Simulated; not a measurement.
# Ta2LaZn2H6Cs2Be2, PBEsol: a self-consistent calculation at fixed positions

Program: an electronic-structure code (development build), plane waves with its own PAW datasets. The cell is a stack of two films. It was generated, and needn't be a real material.

## Input

Lengths are in Å, energies in eV and positions fractional. Keys for the starting density, mixing and convergence are left out.

```yaml
crystal:
  lattice:
    - [6.485672, -0.029397, 0.017873]
    - [0.021041, -4.635724, 0.0222]
    - [0.031896, -0.05535, 11.691926]
  atoms:
    - { symbol: Ta, position: [0.280045, 0.3124, 0.147557] }
    - { symbol: Ta, position: [0.792746, 0.815785, 0.050944] }
    - { symbol: La, position: [0.53426, 0.820173, 0.250154] }
    - { symbol: Zn, position: [0.905111, 0.320392, 0.151669] }
    - { symbol: Zn, position: [0.166868, 0.816626, 0.049385] }
    - { symbol: H, position: [0.867713, 0.284805, 0.722907] }
    - { symbol: H, position: [0.371713, 0.594292, 0.536423] }
    - { symbol: Cs, position: [0.369772, 0.490655, 0.807771] }
    - { symbol: Cs, position: [0.870533, 0.383773, 0.452675] }
    - { symbol: H, position: [0.069472, 0.977327, 0.84782] }
    - { symbol: H, position: [0.572056, 0.894666, 0.414207] }
    - { symbol: H, position: [0.171185, 0.895285, 0.41627] }
    - { symbol: H, position: [0.671384, 0.984634, 0.849987] }
    - { symbol: Be, position: [0.873952, 0.078096, 0.804427] }
    - { symbol: Be, position: [0.368739, 0.804305, 0.458448] }
kpoints:
  mp_grid: { grid: [3, 4, 2], shift: [0.5, 0.0, 0.5] }
magnetization:
  spin_polarized: false
scf:
  occupations: { method: fermi_dirac }
  lower_state_search: "off"
hamiltonian:
  pseudopotentials: { kind: paw }
  xc: pbesol
basis:
  ecutwfc: 420
```

## Result

- Free energy: -43772.7312 eV per cell, -2918.1821 eV per atom (its zero depends on the PAW datasets)
- Energy extrapolated to zero smearing: -43772.5513 eV per cell
- Valence electrons: 89
- k-points at the start of the run: 12
- Spin: not polarised

Electrons near each atom are the smooth valence density's integral over a sphere (radii in Å: Ta 1.40, La 1.40, Zn 1.40, H 0.66, Cs 1.40, Be 1.31). The spheres may overlap, only waves up to 11 Å⁻¹ are summed, and the values aren't ionic charges.

| Atom | Electrons |
|---|---|
| Ta 1 | 11.02 |
| Ta 2 | 10.98 |
| La 3 | 8.47 |
| Zn 4 | 11.43 |
| Zn 5 | 11.44 |
| H 6 | 0.70 |
| H 7 | 0.70 |
| Cs 8 | 6.67 |
| Cs 9 | 6.68 |
| H 10 | 0.66 |
| H 11 | 0.74 |
| H 12 | 0.66 |
| H 13 | 0.65 |
| Be 14 | 2.17 |
| Be 15 | 2.32 |

Long-wave Fourier components of the smooth valence density, as its integral over the cell times exp(-iG·r), in electrons:

| h k l | d, Å | Re | Im |
|---|---|---|---|
| 0 0 1 | 11.691 | 29.2 | -28.7 |
| 1 0 0 | 6.485 | 7.13 | -1.88 |
| 0 0 2 | 5.846 | 3.48 | -20.8 |
| 1 0 1 | 5.684 | 10.5 | -8.84 |
| 1 0 -1 | 5.658 | 6.32 | -1.95 |
| 0 1 0 | 4.635 | -3.00 | 3.75 |
| 1 0 2 | 4.354 | 10.2 | -8.40 |
| 1 0 -2 | 4.330 | 15.5 | 12.7 |
| 0 1 1 | 4.323 | 3.70 | 5.59 |
| 0 1 -1 | 4.295 | 6.65 | 8.49 |
| 0 0 3 | 3.897 | -16.9 | -22.8 |
| 1 1 0 | 3.787 | 0.00 | -5.29 |
| 1 -1 0 | 3.755 | -1.47 | 10.7 |
| 0 1 2 | 3.649 | 0.10 | 15.0 |

This state isn't known to be the ground state.
